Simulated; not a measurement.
# Al2KGe2, a composed functional: a self-consistent calculation at fixed positions

Program: an electronic-structure code (development build), plane waves with its own PAW datasets. The cell is a known structure type with other elements put in, at an estimated volume. It was generated, and needn't be a real material.

## Input

Lengths are in Å, energies in eV and positions fractional. Keys for the starting density, mixing and convergence are left out.

```yaml
crystal:
  lattice:
    - [4.427641, 0.0, 0.0]
    - [-2.213821, 3.834454, 0.0]
    - [0.0, 0.0, 7.040588]
  atoms:
    - { symbol: Al, position: [0.3333, 0.6667, 0.6415] }
    - { symbol: Al, position: [0.6667, 0.3333, 0.3585] }
    - { symbol: K, position: [0.0, 0.0, 0.0] }
    - { symbol: Ge, position: [0.3333, 0.6667, 0.25137] }
    - { symbol: Ge, position: [0.6667, 0.3333, 0.74863] }
kpoints:
  mp_grid: { grid: [3, 3, 2], shift: [0, 0, 0] }
magnetization:
  spin_polarized: false
scf:
  occupations: { method: fermi_dirac }
hamiltonian:
  pseudopotentials: { kind: paw }
  xc:
    exchange: pbe
    correlation: pbe
    exx: { coeff: 0.179, omega: 0.131 }
basis:
  ecutwfc: 420
```

## Result

The hybrid ran on the mesh above. Its free energy and density were then corrected to a 5×5×3 mesh, by adding the change that a PBE run showed between the two meshes.

- Free energy: -11204.7916 eV per cell, -2240.9583 eV per atom (its zero depends on the PAW datasets)
- Valence electrons: 43
- k-points at the start of the run: 8
- Spin: not polarised

Electrons near each atom are the smooth valence density's integral over a sphere (radii in Å: Al 1.40, K 1.40, Ge 1.40). The spheres may overlap, only waves up to 11 Å⁻¹ are summed, and the values aren't ionic charges.

| Atom | Electrons |
|---|---|
| Al 1 | 1.88 |
| Al 2 | 1.88 |
| K 3 | 7.98 |
| Ge 4 | 12.93 |
| Ge 5 | 12.93 |

Long-wave Fourier components of the smooth valence density, as its integral over the cell times exp(-iG·r), in electrons:

| h k l | d, Å | Re | Im |
|---|---|---|---|
| 0 0 1 | 7.041 | 4.87 | 0.00 |
| 1 0 0 | 3.834 | -5.93 | 0.00 |
| 0 1 0 | 3.834 | -5.93 | 0.00 |
| 1 -1 0 | 3.834 | -5.94 | 0.00 |
| 0 0 2 | 3.520 | -15.7 | 0.00 |
| 1 0 1 | 3.367 | -10.8 | 0.00 |
| 1 0 -1 | 3.367 | 23.0 | 0.00 |
| 0 1 1 | 3.367 | 23.0 | 0.00 |
| 0 1 -1 | 3.367 | -10.8 | 0.00 |
| 1 -1 1 | 3.367 | 23.0 | 0.00 |
| 1 -1 -1 | 3.367 | -10.8 | 0.00 |
| 1 0 2 | 2.593 | 13.2 | 0.00 |
| 1 0 -2 | 2.593 | 13.2 | 0.00 |
| 0 1 2 | 2.593 | 13.2 | 0.00 |

This state isn't known to be the ground state.
